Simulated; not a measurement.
# B4Pt4Eu2, PBE: a self-consistent calculation at fixed positions

Program: an electronic-structure code (development build), plane waves with its own PAW datasets. The cell is a known structure type with other elements put in, then strained and with its atoms displaced. It was generated, and needn't be a real material.

## Input

Lengths are in Å, energies in eV and positions fractional. Keys for the starting density, mixing and convergence are left out.

```yaml
crystal:
  lattice:
    - [0.04693, 4.741502, 2.955145]
    - [-0.082044, -4.839228, 3.106965]
    - [5.463811, 0.122523, -3.06221]
  atoms:
    - { symbol: B, position: [0.712867, 0.800345, 0.297162] }
    - { symbol: B, position: [0.055507, 0.447606, 0.235152] }
    - { symbol: B, position: [0.280651, 0.175826, 0.718137] }
    - { symbol: B, position: [0.955742, 0.551339, 0.768856] }
    - { symbol: Pt, position: [0.707997, 0.50606, 0.968707] }
    - { symbol: Pt, position: [0.016255, 0.771297, 0.494671] }
    - { symbol: Pt, position: [0.242388, 0.503618, 0.996881] }
    - { symbol: Pt, position: [0.009079, 0.235097, 0.486557] }
    - { symbol: Eu, position: [0.364729, 0.161418, 0.272379] }
    - { symbol: Eu, position: [0.644274, 0.884261, 0.748223] }
kpoints:
  mp_grid: { grid: [4, 4, 4], shift: [0.5, 0.5, 0.0] }
magnetization:
  spin_polarized: false
scf:
  occupations: { method: fermi_dirac }
  lower_state_search: "off"
hamiltonian:
  pseudopotentials: { kind: paw }
  xc: pbe
basis:
  ecutwfc: 420
```

## Result

- Free energy: -68239.2162 eV per cell, -6823.9216 eV per atom (its zero depends on the PAW datasets)
- Energy extrapolated to zero smearing: -68238.3372 eV per cell
- Valence electrons: 118
- k-points at the start of the run: 32
- Spin: not polarised

Electrons near each atom are the smooth valence density's integral over a sphere (radii in Å: B 1.15, Pt 1.40, Eu 1.40). The spheres may overlap, only waves up to 11 Å⁻¹ are summed, and the values aren't ionic charges.

| Atom | Electrons |
|---|---|
| B 1 | 3.18 |
| B 2 | 2.86 |
| B 3 | 3.33 |
| B 4 | 2.92 |
| Pt 5 | 17.33 |
| Pt 6 | 17.54 |
| Pt 7 | 17.39 |
| Pt 8 | 17.43 |
| Eu 9 | 14.77 |
| Eu 10 | 14.74 |

Long-wave Fourier components of the smooth valence density, as its integral over the cell times exp(-iG·r), in electrons:

| h k l | d, Å | Re | Im |
|---|---|---|---|
| 0 0 1 | 5.444 | -3.03 | 1.67 |
| 1 -1 0 | 4.787 | 10.7 | 0.94 |
| 0 1 -1 | 4.733 | -15.9 | 2.22 |
| 0 1 0 | 4.646 | -11.4 | -1.48 |
| 1 0 0 | 4.589 | 12.2 | -2.45 |
| 1 0 -1 | 4.571 | -9.95 | 4.42 |
| 1 -1 1 | 3.644 | -15.9 | 0.16 |
| 1 -1 -1 | 3.548 | 13.7 | 4.31 |
| 1 1 -1 | 3.030 | -0.61 | 0.25 |
| 0 1 -2 | 3.009 | -30.9 | 5.40 |
| 1 0 1 | 2.954 | -36.9 | 0.56 |
| 0 1 1 | 2.943 | -38.2 | 1.46 |
| 1 0 -2 | 2.940 | 31.5 | -3.08 |
| 1 -2 1 | 2.788 | 2.46 | -2.49 |

This state isn't known to be the ground state.
